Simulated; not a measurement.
# SnBSc3, r2SCAN: a self-consistent calculation at fixed positions

Program: an electronic-structure code (development build), plane waves with its own PAW datasets. The cell is a known structure type with other elements put in, at an estimated volume. It was generated, and needn't be a real material.

## Input

Lengths are in Å, energies in eV and positions fractional. Keys for the starting density, mixing and convergence are left out.

```yaml
crystal:
  lattice:
    - [4.570091, 0.0, 0.0]
    - [0.0, 4.570091, 0.0]
    - [0.0, 0.0, 4.570091]
  atoms:
    - { symbol: Sn, position: [0.0, 0.0, 0.0] }
    - { symbol: B, position: [0.5, 0.5, 0.5] }
    - { symbol: Sc, position: [0.0, 0.5, 0.5] }
    - { symbol: Sc, position: [0.5, 0.0, 0.5] }
    - { symbol: Sc, position: [0.5, 0.5, 0.0] }
kpoints:
  mp_grid: { grid: [4, 4, 4], shift: [0.0, 0.0, 0.0] }
magnetization:
  spin_polarized: false
scf:
  occupations: { method: fermi_dirac }
  lower_state_search: "off"
hamiltonian:
  pseudopotentials: { kind: paw }
  xc: r2scan
basis:
  ecutwfc: 500
```

## Result

- Free energy: -12620.3874 eV per cell, -2524.0775 eV per atom (its zero depends on the PAW datasets)
- Energy extrapolated to zero smearing: -12620.3620 eV per cell
- Valence electrons: 50
- k-points at the start of the run: 10
- Spin: not polarised

Electrons near each atom are the smooth valence density's integral over a sphere (radii in Å: Sn 1.40, B 1.15, Sc 1.40). The spheres may overlap, only waves up to 11 Å⁻¹ are summed, and the values aren't ionic charges.

| Atom | Electrons |
|---|---|
| Sn 1 | 12.37 |
| B 2 | 3.07 |
| Sc 3 | 9.65 |
| Sc 4 | 9.65 |
| Sc 5 | 9.65 |

Long-wave Fourier components of the smooth valence density, as its integral over the cell times exp(-iG·r), in electrons:

| h k l | d, Å | Re | Im |
|---|---|---|---|
| 0 0 1 | 4.570 | 0.11 | 0.00 |
| 0 1 0 | 4.570 | 0.11 | 0.00 |
| 1 0 0 | 4.570 | 0.11 | 0.00 |
| 0 1 1 | 3.232 | 3.86 | 0.00 |
| 0 1 -1 | 3.232 | 3.86 | 0.00 |
| 1 0 1 | 3.232 | 3.86 | 0.00 |
| 1 0 -1 | 3.232 | 3.86 | 0.00 |
| 1 1 0 | 3.232 | 3.86 | 0.00 |
| 1 -1 0 | 3.232 | 3.86 | 0.00 |
| 1 1 1 | 2.639 | 22.8 | 0.00 |
| 1 1 -1 | 2.639 | 22.8 | 0.00 |
| 1 -1 1 | 2.639 | 22.8 | 0.00 |
| 1 -1 -1 | 2.639 | 22.8 | 0.00 |
| 0 0 2 | 2.285 | 21.3 | 0.00 |

This state isn't known to be the ground state.
